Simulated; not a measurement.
# Fe4C4O12, PBE +U: a self-consistent calculation at fixed positions

Program: an electronic-structure code (development build), plane waves with its own PAW datasets. The cell matches entry 9015167 of the Crystallography Open Database, at 0.982 times its volume per atom.

## Input

Lengths are in Å, energies in eV and positions fractional. Keys for the starting density, mixing and convergence are left out.

```yaml
crystal:
  lattice:
    - [0.0, 2.59350262, 8.92652221]
    - [-2.2460442, -1.29676125, 8.92652221]
    - [2.2460442, -1.29676125, 8.92652221]
  atoms:
    - { symbol: Fe, position: [0.0, 0.0, 0.0], spin: 4.0 }
    - { symbol: Fe, position: [0.5, 0.5, 0.5], spin: 4.0 }
    - { symbol: Fe, position: [0.25, 0.25, 0.25], spin: -4.0 }
    - { symbol: Fe, position: [0.75, 0.75, 0.75], spin: -4.0 }
    - { symbol: C, position: [0.125, 0.125, 0.125] }
    - { symbol: C, position: [0.625, 0.625, 0.625] }
    - { symbol: C, position: [0.375, 0.375, 0.375] }
    - { symbol: C, position: [0.875, 0.875, 0.875] }
    - { symbol: O, position: [0.125, 0.8471, 0.4029] }
    - { symbol: O, position: [0.625, 0.3471, 0.9029] }
    - { symbol: O, position: [0.4029, 0.125, 0.8471] }
    - { symbol: O, position: [0.9029, 0.625, 0.3471] }
    - { symbol: O, position: [0.3471, 0.9029, 0.625] }
    - { symbol: O, position: [0.8471, 0.4029, 0.125] }
    - { symbol: O, position: [0.375, 0.6529, 0.0971] }
    - { symbol: O, position: [0.875, 0.1529, 0.5971] }
    - { symbol: O, position: [0.0971, 0.375, 0.6529] }
    - { symbol: O, position: [0.5971, 0.875, 0.1529] }
    - { symbol: O, position: [0.1529, 0.5971, 0.875] }
    - { symbol: O, position: [0.6529, 0.0971, 0.375] }
kpoints:
  mp_grid: { grid: [5, 5, 5], shift: [0.5, 0.5, 0.5] }
magnetization:
  spin_polarized: true
scf:
  occupations: { method: fermi_dirac }
hamiltonian:
  pseudopotentials: { kind: paw }
  xc: pbe
  hubbard: { projectors: atomic, sites: [{ species: Fe, l: d, u_eff: 1.35 }] }
basis:
  ecutwfc: 420
```

## Result

- Free energy: -25721.9625 eV per cell, -1286.0981 eV per atom (its zero depends on the PAW datasets)
- Energy extrapolated to zero smearing: -25721.9545 eV per cell
- Valence electrons: 152
- k-points at the start of the run: 63 (the crystal's symmetry wasn't imposed)
- Spin: collinear
- Total spin moment of the cell: about 0.0 μB

Electrons near each atom are the smooth valence density's integral over a sphere (radii in Å: Fe 1.40, C 1.06, O 0.95). The spheres may overlap, only waves up to 11 Å⁻¹ are summed, and the values aren't ionic charges. The spin moments are the program's own, from other spheres that don't overlap.

| Atom | Electrons | Spin moment, μB |
|---|---|---|
| Fe 1 | 16.26 | 3.19 |
| Fe 2 | 16.26 | 3.19 |
| Fe 3 | 16.26 | -3.19 |
| Fe 4 | 16.26 | -3.19 |
| C 5 | 6.48 | 0.00 |
| C 6 | 6.48 | 0.00 |
| C 7 | 6.48 | 0.00 |
| C 8 | 6.48 | 0.00 |
| O 9 | 6.13 | 0.00 |
| O 10 | 6.13 | 0.00 |
| O 11 | 6.13 | 0.01 |
| O 12 | 6.13 | 0.00 |
| O 13 | 6.13 | 0.00 |
| O 14 | 6.13 | 0.00 |
| O 15 | 6.13 | 0.00 |
| O 16 | 6.13 | 0.00 |
| O 17 | 6.13 | 0.00 |
| O 18 | 6.13 | 0.01 |
| O 19 | 6.13 | 0.00 |
| O 20 | 6.13 | 0.00 |

Long-wave Fourier components of the smooth valence density, as its integral over the cell times exp(-iG·r), in electrons:

| h k l | d, Å | Re | Im |
|---|---|---|---|
| 0 1 0 | 3.850 | 0.03 | 0.00 |
| 0 1 1 | 3.736 | 0.03 | 0.00 |
| 1 1 0 | 3.736 | 0.04 | 0.00 |
| 1 0 1 | 3.736 | -0.07 | 0.00 |
| 1 2 1 | 3.364 | 26.7 | 0.00 |
| 1 1 2 | 3.364 | 26.6 | 0.00 |
| 2 1 1 | 3.364 | 26.8 | 0.00 |
| 1 2 2 | 3.148 | 0.08 | 0.00 |
| 2 2 1 | 3.148 | -0.05 | 0.00 |
| 2 1 2 | 3.148 | -0.03 | 0.00 |
| 2 3 2 | 2.728 | 0.10 | 0.00 |
| 3 2 2 | 2.728 | -0.12 | 0.00 |
| 2 3 3 | 2.537 | 57.9 | 0.00 |
| 3 2 3 | 2.537 | 58.1 | 0.00 |

This state isn't known to be the ground state.
